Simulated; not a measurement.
# Nb5Ni4P4, a composed functional: a self-consistent calculation at fixed positions

Program: an electronic-structure code (development build), plane waves with its own PAW datasets. The cell is a slab in vacuum. It was generated, and needn't be a real material.

## Input

Lengths are in Å, energies in eV and positions fractional. Keys for the starting density, mixing and convergence are left out.

```yaml
crystal:
  lattice:
    - [9.609887, 0.0, 0.0]
    - [0.048235, -3.438859, 0.0]
    - [0.0, 0.0, 21.35318649]
  atoms:
    - { symbol: Nb, position: [0.970127, 0.469046, 0.39806705] }
    - { symbol: Nb, position: [0.844287, 0.961179, 0.48924593] }
    - { symbol: Nb, position: [0.27395, 0.44958, 0.57176602] }
    - { symbol: Nb, position: [0.604512, 0.501685, 0.54171404] }
    - { symbol: Nb, position: [0.16991, 0.96438, 0.46069994] }
    - { symbol: Ni, position: [0.583979, 0.958377, 0.43615851] }
    - { symbol: Ni, position: [0.39304, 0.472572, 0.44837627] }
    - { symbol: Ni, position: [0.866107, 0.467649, 0.58580879] }
    - { symbol: Ni, position: [0.053725, 0.984853, 0.57818649] }
    - { symbol: P, position: [0.728837, 0.946557, 0.60193295] }
    - { symbol: P, position: [0.033321, 0.478898, 0.51789137] }
    - { symbol: P, position: [0.712028, 0.465367, 0.42614936] }
    - { symbol: P, position: [0.417179, 0.95192, 0.51124035] }
kpoints:
  mp_grid: { grid: [2, 5, 1], shift: [0.5, 0.0, 0.0] }
magnetization:
  spin_polarized: false
scf:
  occupations: { method: fermi_dirac }
  lower_state_search: "off"
hamiltonian:
  pseudopotentials: { kind: paw }
  xc: { exchange: r2scan, correlation: pbe }
efield:
  axis: 3
  dipole_correction: true
basis:
  ecutwfc: 500
```

## Result

- Free energy: -49230.9130 eV per cell, -3786.9933 eV per atom (its zero depends on the PAW datasets)
- Energy extrapolated to zero smearing: -49230.7393 eV per cell
- Valence electrons: 157
- k-points at the start of the run: 5
- Spin: not polarised

Electrons near each atom are the smooth valence density's integral over a sphere (radii in Å: Nb 1.40, Ni 1.38, P 1.39). The spheres may overlap, only waves up to 11 Å⁻¹ are summed, and the values aren't ionic charges.

| Atom | Electrons |
|---|---|
| Nb 1 | 11.31 |
| Nb 2 | 11.60 |
| Nb 3 | 11.23 |
| Nb 4 | 11.51 |
| Nb 5 | 11.41 |
| Ni 6 | 18.24 |
| Ni 7 | 17.96 |
| Ni 8 | 18.31 |
| Ni 9 | 18.11 |
| P 10 | 5.07 |
| P 11 | 5.75 |
| P 12 | 5.26 |
| P 13 | 5.44 |

Long-wave Fourier components of the smooth valence density, as the integral over the cell of the density times exp(-iG·r), in electrons:

| h k l | d, Å | Re | Im |
|---|---|---|---|
| 0 0 1 | 21.353 | -142 | 3.84 |
| 0 0 2 | 10.677 | 102 | -5.72 |
| 1 0 0 | 9.609 | 11.2 | 7.99 |
| 1 0 1 | 8.763 | -9.45 | 6.26 |
| 1 0 -1 | 8.763 | -5.79 | -18.4 |
| 1 0 2 | 7.142 | 1.85 | -21.4 |
| 1 0 -2 | 7.142 | -4.45 | 24.1 |
| 0 0 3 | 7.118 | -50.2 | 4.35 |
| 1 0 3 | 5.720 | 7.44 | 33.2 |
| 1 0 -3 | 5.720 | 15.0 | -25.6 |
| 0 0 4 | 5.338 | 1.22 | 0.50 |
| 2 0 0 | 4.804 | 13.8 | 4.22 |
| 2 0 1 | 4.687 | -14.2 | -9.94 |
| 2 0 -1 | 4.687 | -9.85 | 3.01 |

This state isn't known to be the ground state. Spin polarisation was switched off, and a magnetic state may lie much lower.
